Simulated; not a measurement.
# Ru2Si2Ce, LDA: a self-consistent calculation at fixed positions

Program: an electronic-structure code (development build), plane waves with its own PAW datasets. The cell is strained, with displaced atoms. It was generated, and needn't be a real material.

## Input

Lengths are in Å, energies in eV and positions fractional. Keys for the starting density, mixing and convergence are left out.

```yaml
crystal:
  lattice:
    - [-0.007308, 4.177155, 0.050532]
    - [4.246225, -0.007308, 0.149184]
    - [1.944894, 2.025795, -4.828993]
  atoms:
    - { symbol: Ru, position: [0.750453, 0.27591, 0.512813] }
    - { symbol: Ru, position: [0.21794, 0.739494, 0.553107] }
    - { symbol: Si, position: [0.461251, 0.30135, 0.292983] }
    - { symbol: Si, position: [0.624071, 0.644515, 0.739412] }
    - { symbol: Ce, position: [0.984042, 0.017897, 0.007781] }
kpoints:
  mp_grid: { grid: [5, 5, 4], shift: [0.5, 0.0, 0.5] }
magnetization:
  spin_polarized: false
scf:
  occupations: { method: cold, width: 0.093 }
  lower_state_search: "off"
hamiltonian:
  pseudopotentials: { kind: paw }
  xc: lda
basis:
  ecutwfc: 420
```

## Result

- Free energy: -19133.4565 eV per cell, -3826.6913 eV per atom (its zero depends on the PAW datasets)
- Energy extrapolated to zero smearing: -19133.4544 eV per cell
- Valence electrons: 52
- k-points at the start of the run: 50
- Spin: not polarised

Electrons near each atom are the smooth valence density's integral over a sphere (radii in Å: Ru 1.40, Si 1.40, Ce 1.40). The spheres may overlap, only waves up to 11 Å⁻¹ are summed, and the values aren't ionic charges.

| Atom | Electrons |
|---|---|
| Ru 1 | 15.67 |
| Ru 2 | 15.49 |
| Si 3 | 4.36 |
| Si 4 | 4.08 |
| Ce 5 | 9.36 |

Long-wave Fourier components of the smooth valence density, as its integral over the cell times exp(-iG·r), in electrons:

| h k l | d, Å | Re | Im |
|---|---|---|---|
| 0 0 1 | 4.919 | -18.3 | 5.07 |
| 0 1 0 | 3.996 | 2.13 | -0.98 |
| 1 0 0 | 3.878 | 5.70 | 1.82 |
| 1 0 1 | 3.811 | 5.92 | 0.72 |
| 0 1 1 | 3.796 | 3.11 | -1.16 |
| 1 -1 0 | 2.982 | -13.1 | -2.78 |
| 1 1 1 | 2.968 | -12.4 | 2.28 |
| 0 1 -1 | 2.687 | 9.21 | 0.83 |
| 1 1 0 | 2.619 | 19.9 | 0.84 |
| 1 0 -1 | 2.610 | 0.65 | -0.81 |
| 1 -1 1 | 2.587 | 19.0 | 0.17 |
| 1 0 2 | 2.549 | 1.93 | 0.23 |
| 1 -1 -1 | 2.514 | 18.3 | 6.22 |
| 0 1 2 | 2.509 | 5.90 | -1.71 |

This state isn't known to be the ground state.
